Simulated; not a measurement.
# MnBr2Gd2Pd2K2O6, r2SCAN: a self-consistent calculation at fixed positions

Program: an electronic-structure code (development build), plane waves with its own PAW datasets. The cell is a stack of two films. It was generated, and needn't be a real material.

## Input

Lengths are in Å, energies in eV and positions fractional. Keys for the starting density, mixing and convergence are left out.

```yaml
crystal:
  lattice:
    - [6.711497, 0.002912, 0.005571]
    - [0.001666, 3.842369, 0.000694]
    - [0.008633, 0.001879, 10.406535]
  atoms:
    - { symbol: Mn, position: [0.338535, 0.586984, 0.135802] }
    - { symbol: Br, position: [0.603536, 0.071595, 0.045776] }
    - { symbol: Br, position: [0.114189, 0.018337, 0.242602] }
    - { symbol: Gd, position: [0.305342, 0.874412, 0.868567] }
    - { symbol: Gd, position: [0.368503, 0.840194, 0.470055] }
    - { symbol: Pd, position: [0.525842, 0.367105, 0.676405] }
    - { symbol: Pd, position: [0.1269, 0.374679, 0.657671] }
    - { symbol: K, position: [0.838245, 0.870699, 0.493424] }
    - { symbol: K, position: [0.833505, 0.905275, 0.856495] }
    - { symbol: O, position: [0.107514, 0.353227, 0.4567] }
    - { symbol: O, position: [0.548174, 0.399308, 0.89049] }
    - { symbol: O, position: [0.143892, 0.865962, 0.651364] }
    - { symbol: O, position: [0.519914, 0.849205, 0.675293] }
    - { symbol: O, position: [0.109011, 0.356971, 0.882888] }
    - { symbol: O, position: [0.519349, 0.361419, 0.466379] }
kpoints:
  mp_grid: { grid: [3, 5, 2], shift: [0.0, 0.0, 0.0] }
magnetization:
  spin_polarized: false
scf:
  occupations: { method: fermi_dirac }
  lower_state_search: standard
hamiltonian:
  pseudopotentials: { kind: paw }
  xc: r2scan
basis:
  ecutwfc: 500
```

## Result

- Free energy: -48635.1714 eV per cell, -3242.3448 eV per atom (its zero depends on the PAW datasets)
- Energy extrapolated to zero smearing: -48634.8990 eV per cell
- Valence electrons: 155
- k-points at the start of the run: 16
- Spin: not polarised

Electrons near each atom are the smooth valence density's integral over a sphere (radii in Å: Mn 1.40, Br 1.40, Gd 1.40, Pd 1.40, K 1.40, O 0.95). The spheres may overlap, only waves up to 11 Å⁻¹ are summed, and the values aren't ionic charges.

| Atom | Electrons |
|---|---|
| Mn 1 | 13.94 |
| Br 2 | 6.24 |
| Br 3 | 6.10 |
| Gd 4 | 15.88 |
| Gd 5 | 15.98 |
| Pd 6 | 17.75 |
| Pd 7 | 17.70 |
| K 8 | 7.91 |
| K 9 | 7.99 |
| O 10 | 5.57 |
| O 11 | 5.60 |
| O 12 | 5.79 |
| O 13 | 5.81 |
| O 14 | 5.61 |
| O 15 | 5.70 |

Long-wave Fourier components of the smooth valence density, as its integral over the cell times exp(-iG·r), in electrons:

| h k l | d, Å | Re | Im |
|---|---|---|---|
| 0 0 1 | 10.406 | -18.1 | 41.2 |
| 1 0 0 | 6.712 | -24.4 | -42.6 |
| 1 0 1 | 5.644 | 1.13 | -0.84 |
| 1 0 -1 | 5.636 | -4.94 | 7.25 |
| 0 0 2 | 5.203 | 6.32 | -8.65 |
| 1 0 2 | 4.115 | -12.4 | 9.93 |
| 1 0 -2 | 4.109 | 0.60 | -2.05 |
| 0 1 0 | 3.842 | -3.68 | 4.33 |
| 0 1 1 | 3.605 | 11.2 | 1.72 |
| 0 1 -1 | 3.604 | -7.40 | 6.15 |
| 0 0 3 | 3.469 | -15.7 | -0.54 |
| 2 0 0 | 3.356 | 7.17 | -3.82 |
| 1 1 0 | 3.336 | 14.0 | 1.61 |
| 1 -1 0 | 3.333 | -2.18 | 13.7 |

This state isn't known to be the ground state.
